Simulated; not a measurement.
# Gd2Nb2O8, a composed functional: a self-consistent calculation at fixed positions

Program: an electronic-structure code (development build), plane waves with its own PAW datasets. The cell is a known structure type with other elements put in, at an estimated volume. It was generated, and needn't be a real material.

## Input

Lengths are in Å, energies in eV and positions fractional. Keys for the starting density, mixing and convergence are left out.

```yaml
crystal:
  lattice:
    - [-3.688399, 3.688399, 3.233237]
    - [3.688399, -3.688399, 3.233237]
    - [3.688399, 3.688399, -3.233237]
  atoms:
    - { symbol: Gd, position: [0.0, 0.0, 0.0] }
    - { symbol: Gd, position: [0.75, 0.25, 0.5] }
    - { symbol: Nb, position: [0.5, 0.5, 0.0] }
    - { symbol: Nb, position: [0.25, 0.75, 0.5] }
    - { symbol: O, position: [0.514, 0.332, 0.182] }
    - { symbol: O, position: [0.082, 0.4, 0.318] }
    - { symbol: O, position: [0.15, 0.332, 0.818] }
    - { symbol: O, position: [0.082, 0.764, 0.682] }
    - { symbol: O, position: [0.236, 0.918, 0.318] }
    - { symbol: O, position: [0.668, 0.486, 0.818] }
    - { symbol: O, position: [0.6, 0.918, 0.682] }
    - { symbol: O, position: [0.668, 0.85, 0.182] }
kpoints:
  mp_grid: { grid: [4, 4, 4], shift: [0.0, 0.0, 0.0] }
magnetization:
  spin_polarized: false
scf:
  occupations: { method: fermi_dirac }
  lower_state_search: "off"
hamiltonian:
  pseudopotentials: { kind: paw }
  xc: { exchange: pbe, correlation: lyp }
basis:
  ecutwfc: 420
```

## Result

- Free energy: -32294.4693 eV per cell, -2691.2058 eV per atom (its zero depends on the PAW datasets)
- Energy extrapolated to zero smearing: -32293.9524 eV per cell
- Valence electrons: 110
- k-points at the start of the run: 13
- Spin: not polarised

Electrons near each atom are the smooth valence density's integral over a sphere (radii in Å: Gd 1.40, Nb 1.40, O 0.95). The spheres may overlap, only waves up to 11 Å⁻¹ are summed, and the values aren't ionic charges.

| Atom | Electrons |
|---|---|
| Gd 1 | 15.69 |
| Gd 2 | 15.69 |
| Nb 3 | 14.01 |
| Nb 4 | 14.01 |
| O 5 | 5.87 |
| O 6 | 5.87 |
| O 7 | 5.87 |
| O 8 | 5.87 |
| O 9 | 5.87 |
| O 10 | 5.87 |
| O 11 | 5.87 |
| O 12 | 5.87 |

Long-wave Fourier components of the smooth valence density, as its integral over the cell times exp(-iG·r), in electrons:

| h k l | d, Å | Re | Im |
|---|---|---|---|
| 0 1 0 | 4.863 | 2.34 | -2.34 |
| 0 1 -1 | 4.863 | 2.34 | 2.34 |
| 1 0 0 | 4.863 | 2.34 | 2.34 |
| 1 0 -1 | 4.863 | 2.34 | -2.34 |
| 1 -1 1 | 3.688 | 47.3 | 0.00 |
| 1 -1 -1 | 3.688 | 47.3 | 0.00 |
| 0 1 1 | 2.939 | -3.65 | -3.65 |
| 0 1 -2 | 2.939 | -3.65 | 3.65 |
| 1 0 1 | 2.939 | -3.65 | 3.65 |
| 1 0 -2 | 2.939 | -3.65 | -3.65 |
| 1 -2 0 | 2.939 | -3.65 | 3.65 |
| 1 -2 1 | 2.939 | -3.65 | -3.65 |
| 2 -1 0 | 2.939 | -3.65 | 3.65 |
| 2 -1 -1 | 2.939 | -3.65 | -3.65 |

A later search on this cell and these settings reached a state 8.6 meV per atom lower, so the state above isn't the ground state.
